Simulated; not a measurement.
# Li4Mn2Si2O8, LDA: a self-consistent calculation at fixed positions

Program: an electronic-structure code (development build), plane waves with its own PAW datasets. The cell is a slab in vacuum. It was generated, and needn't be a real material.

## Input

Lengths are in Å, energies in eV and positions fractional. Keys for the starting density, mixing and convergence are left out.

```yaml
crystal:
  lattice:
    - [5.073964, 0.0, 0.0]
    - [-0.036927, 6.340768, 0.0]
    - [0.0, 0.0, 16.86696]
  atoms:
    - { symbol: Li, position: [0.96434, 0.747693, 0.252628] }
    - { symbol: Li, position: [0.506147, 0.729983, 0.053215] }
    - { symbol: Li, position: [0.009347, 0.257292, 0.272473] }
    - { symbol: Li, position: [0.515893, 0.214698, 0.055105] }
    - { symbol: Mn, position: [0.984469, 0.519704, 0.109637] }
    - { symbol: Mn, position: [0.505182, 0.025697, 0.208058] }
    - { symbol: Si, position: [0.980078, 0.98913, 0.096304] }
    - { symbol: Si, position: [0.450908, 0.508455, 0.212376] }
    - { symbol: O, position: [0.137288, 0.499559, 0.217147] }
    - { symbol: O, position: [0.66709, 0.994589, 0.09792] }
    - { symbol: O, position: [0.551265, 0.480997, 0.123419] }
    - { symbol: O, position: [0.055703, 0.015313, 0.19155] }
    - { symbol: O, position: [0.09608, 0.782264, 0.066096] }
    - { symbol: O, position: [0.561462, 0.734986, 0.255131] }
    - { symbol: O, position: [0.121839, 0.198773, 0.053193] }
    - { symbol: O, position: [0.585158, 0.281507, 0.258953] }
kpoints:
  mp_grid: { grid: [4, 3, 1], shift: [0.5, 0.0, 0.0] }
magnetization:
  spin_polarized: false
scf:
  occupations: { method: fermi_dirac }
  lower_state_search: "off"
hamiltonian:
  pseudopotentials: { kind: paw }
  xc: lda
basis:
  ecutwfc: 420
```

## Result

- Free energy: -14154.0438 eV per cell, -884.6277 eV per atom (its zero depends on the PAW datasets)
- Energy extrapolated to zero smearing: -14153.6379 eV per cell
- Valence electrons: 98
- k-points at the start of the run: 6
- Spin: not polarised

Electrons near each atom are the smooth valence density's integral over a sphere (radii in Å: Li 1.40, Mn 1.40, Si 1.40, O 0.95). The spheres may overlap, only waves up to 11 Å⁻¹ are summed, and the values aren't ionic charges.

| Atom | Electrons |
|---|---|
| Li 1 | 3.24 |
| Li 2 | 3.03 |
| Li 3 | 3.03 |
| Li 4 | 3.63 |
| Mn 5 | 14.53 |
| Mn 6 | 14.61 |
| Si 7 | 7.69 |
| Si 8 | 6.79 |
| O 9 | 5.86 |
| O 10 | 5.86 |
| O 11 | 5.79 |
| O 12 | 5.73 |
| O 13 | 5.88 |
| O 14 | 5.71 |
| O 15 | 5.69 |
| O 16 | 5.69 |

Long-wave Fourier components of the smooth valence density, as its integral over the cell times exp(-iG·r), in electrons:

| h k l | d, Å | Re | Im |
|---|---|---|---|
| 0 0 1 | 16.867 | 47.4 | -72.7 |
| 0 0 2 | 8.434 | -23.2 | -52.9 |
| 0 1 0 | 6.341 | 1.40 | -0.98 |
| 0 1 1 | 5.935 | -1.62 | -0.91 |
| 0 1 -1 | 5.935 | 0.46 | 2.31 |
| 0 0 3 | 5.622 | -21.9 | -3.75 |
| 1 0 0 | 5.074 | -0.51 | 0.26 |
| 0 1 2 | 5.068 | -2.32 | 3.28 |
| 0 1 -2 | 5.068 | -5.09 | 0.22 |
| 1 0 1 | 4.859 | 10.1 | 3.97 |
| 1 0 -1 | 4.859 | 6.66 | -7.61 |
| 1 0 2 | 4.348 | 15.1 | -9.96 |
| 1 0 -2 | 4.348 | 15.6 | 4.31 |
| 0 0 4 | 4.217 | 5.20 | -5.98 |

This state isn't known to be the ground state.
